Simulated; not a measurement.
# Ag2Ga2Se4, PBE: a self-consistent calculation at fixed positions

Program: an electronic-structure code (development build), plane waves with its own PAW datasets. The cell matches entry 1509352 of the Crystallography Open Database, at 1.002 times its volume per atom.

## Input

Lengths are in Å, energies in eV and positions fractional. Keys for the starting density, mixing and convergence are left out.

```yaml
crystal:
  lattice:
    - [0.0, 5.995711, 0.0]
    - [5.995711, 0.0, 0.0]
    - [2.997856, 2.997856, -5.44478]
  atoms:
    - { symbol: Ag, position: [0.0, 0.0, 0.0] }
    - { symbol: Ag, position: [0.75, 0.25, 0.5] }
    - { symbol: Ga, position: [0.5, 0.5, 0.0] }
    - { symbol: Ga, position: [0.25, 0.75, 0.5] }
    - { symbol: Se, position: [0.375, 0.4133, 0.75] }
    - { symbol: Se, position: [0.5867, 0.125, 0.25] }
    - { symbol: Se, position: [0.875, 0.8367, 0.75] }
    - { symbol: Se, position: [0.1633, 0.625, 0.25] }
kpoints:
  mp_grid: { grid: [4, 4, 4], shift: [0.0, 0.0, 0.5] }
magnetization:
  spin_polarized: false
scf:
  occupations: { method: cold, width: 0.019 }
  lower_state_search: "off"
hamiltonian:
  pseudopotentials: { kind: paw }
  xc: pbe
basis:
  ecutwfc: 420
```

## Result

- Free energy: -44626.9329 eV per cell, -5578.3666 eV per atom (its zero depends on the PAW datasets)
- Energy extrapolated to zero smearing: -44626.9329 eV per cell
- Valence electrons: 128
- k-points at the start of the run: 11
- Spin: not polarised

Electrons near each atom are the smooth valence density's integral over a sphere (radii in Å: Ag 1.40, Ga 1.40, Se 1.40). The spheres may overlap, only waves up to 11 Å⁻¹ are summed, and the values aren't ionic charges.

| Atom | Electrons |
|---|---|
| Ag 1 | 18.04 |
| Ag 2 | 18.04 |
| Ga 3 | 12.23 |
| Ga 4 | 12.23 |
| Se 5 | 15.14 |
| Se 6 | 15.14 |
| Se 7 | 15.14 |
| Se 8 | 15.14 |

Long-wave Fourier components of the smooth valence density, as its integral over the cell times exp(-iG·r), in electrons:

| h k l | d, Å | Re | Im |
|---|---|---|---|
| 0 1 0 | 5.252 | 0.56 | -0.56 |
| 0 1 1 | 5.252 | 0.56 | 0.56 |
| 1 0 0 | 5.252 | 0.56 | 0.56 |
| 1 0 1 | 5.252 | 0.56 | -0.56 |
| 1 -1 -1 | 3.345 | 46.2 | -45.2 |
| 1 1 0 | 3.345 | 46.2 | 45.2 |
| 1 1 2 | 3.345 | 46.2 | -45.2 |
| 1 -1 1 | 3.345 | 46.2 | 45.2 |
| 0 1 2 | 3.105 | 7.60 | -7.60 |
| 0 1 -1 | 3.105 | 7.60 | 7.60 |
| 1 0 -1 | 3.105 | 7.60 | -7.60 |
| 1 0 2 | 3.105 | 7.60 | 7.60 |
| 0 2 1 | 2.998 | 2.31 | 0.00 |
| 2 0 1 | 2.998 | 2.31 | 0.00 |

This state isn't known to be the ground state.
